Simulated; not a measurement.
# Ca2Tl2, PBE: a self-consistent calculation at fixed positions

Program: an electronic-structure code (development build), plane waves with its own PAW datasets. The cell is strained, with displaced atoms. It was generated, and needn't be a real material.

## Input

Lengths are in Å, energies in eV and positions fractional. Keys for the starting density, mixing and convergence are left out.

```yaml
crystal:
  lattice:
    - [3.871078, 0.033221, -3.903508]
    - [0.014568, 3.901576, -0.018653]
    - [3.848599, -0.004084, 3.881029]
  atoms:
    - { symbol: Ca, position: [0.002671, 0.984094, 0.989653] }
    - { symbol: Ca, position: [0.493168, 0.993391, 0.492275] }
    - { symbol: Tl, position: [0.001318, 0.470766, 0.500075] }
    - { symbol: Tl, position: [0.509209, 0.495492, 0.005878] }
kpoints:
  mp_grid: { grid: [4, 5, 4], shift: [0.0, 0.5, 0.5] }
magnetization:
  spin_polarized: false
scf:
  occupations: { method: fermi_dirac, width: 0.0116 }
  lower_state_search: "off"
hamiltonian:
  pseudopotentials: { kind: paw }
  xc: pbe
basis:
  ecutwfc: 420
```

## Result

- Free energy: -26523.8189 eV per cell, -6630.9547 eV per atom (its zero depends on the PAW datasets)
- Energy extrapolated to zero smearing: -26523.8184 eV per cell
- Valence electrons: 46
- k-points at the start of the run: 40
- Spin: not polarised

Electrons near each atom are the smooth valence density's integral over a sphere (radii in Å: Ca 1.40, Tl 1.40). The spheres may overlap, only waves up to 11 Å⁻¹ are summed, and the values aren't ionic charges.

| Atom | Electrons |
|---|---|
| Ca 1 | 8.41 |
| Ca 2 | 8.41 |
| Tl 3 | 11.33 |
| Tl 4 | 11.33 |

Long-wave Fourier components of the smooth valence density, as its integral over the cell times exp(-iG·r), in electrons:

| h k l | d, Å | Re | Im |
|---|---|---|---|
| 1 0 0 | 5.497 | 0.02 | 0.05 |
| 0 0 1 | 5.465 | -0.01 | -0.26 |
| 0 1 0 | 3.901 | -3.96 | -0.90 |
| 1 0 -1 | 3.892 | -4.13 | -0.34 |
| 1 0 1 | 3.860 | -4.08 | 1.84 |
| 1 1 0 | 3.200 | 0.11 | -1.51 |
| 0 1 -1 | 3.178 | -0.11 | 1.11 |
| 0 1 1 | 3.173 | -0.18 | 1.83 |
| 1 -1 0 | 3.164 | 0.07 | 0.08 |
| 1 1 -1 | 2.769 | 22.8 | 1.42 |
| 1 1 1 | 2.754 | 22.5 | 2.11 |
| 2 0 0 | 2.748 | 22.7 | -0.55 |
| 1 -1 -1 | 2.742 | 22.4 | -2.65 |
| 1 -1 1 | 2.734 | 22.4 | -1.95 |

This state isn't known to be the ground state.
